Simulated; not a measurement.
# Te4In4Cl4, PBE: a self-consistent calculation at fixed positions

Program: an electronic-structure code (development build), plane waves with its own PAW datasets. The cell is a known structure type with other elements put in, then strained and with its atoms displaced. It was generated, and needn't be a real material.

## Input

Lengths are in Å, energies in eV and positions fractional. Keys for the starting density, mixing and convergence are left out.

```yaml
crystal:
  lattice:
    - [6.965079, 0.137653, -0.094613]
    - [0.141905, 7.421031, -0.060517]
    - [3.205837, 0.006192, 7.49226]
  atoms:
    - { symbol: Te, position: [0.77578, 0.113629, 0.44667] }
    - { symbol: Te, position: [0.711088, 0.616558, 0.067752] }
    - { symbol: Te, position: [0.242688, 0.866293, 0.559402] }
    - { symbol: Te, position: [0.284725, 0.355927, 0.937601] }
    - { symbol: In, position: [0.859682, 0.291734, 0.131496] }
    - { symbol: In, position: [0.665562, 0.785587, 0.361461] }
    - { symbol: In, position: [0.156802, 0.684017, 0.877579] }
    - { symbol: In, position: [0.343433, 0.204356, 0.618335] }
    - { symbol: Cl, position: [0.772349, 0.112557, 0.923277] }
    - { symbol: Cl, position: [0.751098, 0.593014, 0.585994] }
    - { symbol: Cl, position: [0.247217, 0.888779, 0.078434] }
    - { symbol: Cl, position: [0.271832, 0.394909, 0.425425] }
kpoints:
  mp_grid: { grid: [3, 3, 3], shift: [0.0, 0.0, 0.0] }
magnetization:
  spin_polarized: false
scf:
  occupations: { method: cold, width: 0.0293 }
  lower_state_search: "off"
hamiltonian:
  pseudopotentials: { kind: paw }
  xc: pbe
basis:
  ecutwfc: 420
```

## Result

- Free energy: -54636.5704 eV per cell, -4553.0475 eV per atom (its zero depends on the PAW datasets)
- Energy extrapolated to zero smearing: -54636.5704 eV per cell
- Valence electrons: 144
- k-points at the start of the run: 14
- Spin: not polarised

Electrons near each atom are the smooth valence density's integral over a sphere (radii in Å: Te 1.40, In 1.40, Cl 1.28). The spheres may overlap, only waves up to 11 Å⁻¹ are summed, and the values aren't ionic charges.

| Atom | Electrons |
|---|---|
| Te 1 | 14.14 |
| Te 2 | 14.17 |
| Te 3 | 14.15 |
| Te 4 | 14.17 |
| In 5 | 11.50 |
| In 6 | 11.50 |
| In 7 | 11.43 |
| In 8 | 11.58 |
| Cl 9 | 6.20 |
| Cl 10 | 6.17 |
| Cl 11 | 6.18 |
| Cl 12 | 6.25 |

Long-wave Fourier components of the smooth valence density, as its integral over the cell times exp(-iG·r), in electrons:

| h k l | d, Å | Re | Im |
|---|---|---|---|
| 0 0 1 | 7.534 | -0.33 | -1.04 |
| 0 1 0 | 7.416 | -1.50 | -1.20 |
| 1 0 0 | 6.436 | -1.89 | -0.55 |
| 1 0 1 | 6.197 | 45.2 | -0.71 |
| 0 1 -1 | 5.326 | -28.7 | -1.04 |
| 0 1 1 | 5.246 | -24.8 | -1.67 |
| 1 1 0 | 4.965 | -0.50 | -1.46 |
| 1 1 1 | 4.822 | -16.4 | -1.86 |
| 1 -1 0 | 4.763 | 1.38 | 1.49 |
| 1 -1 1 | 4.692 | 16.6 | -1.97 |
| 1 0 -1 | 4.171 | -21.5 | -0.01 |
| 1 0 2 | 3.979 | -0.69 | -2.62 |
| 0 0 2 | 3.767 | 41.0 | -1.66 |
| 0 2 0 | 3.708 | -25.6 | -3.02 |

This state isn't known to be the ground state.
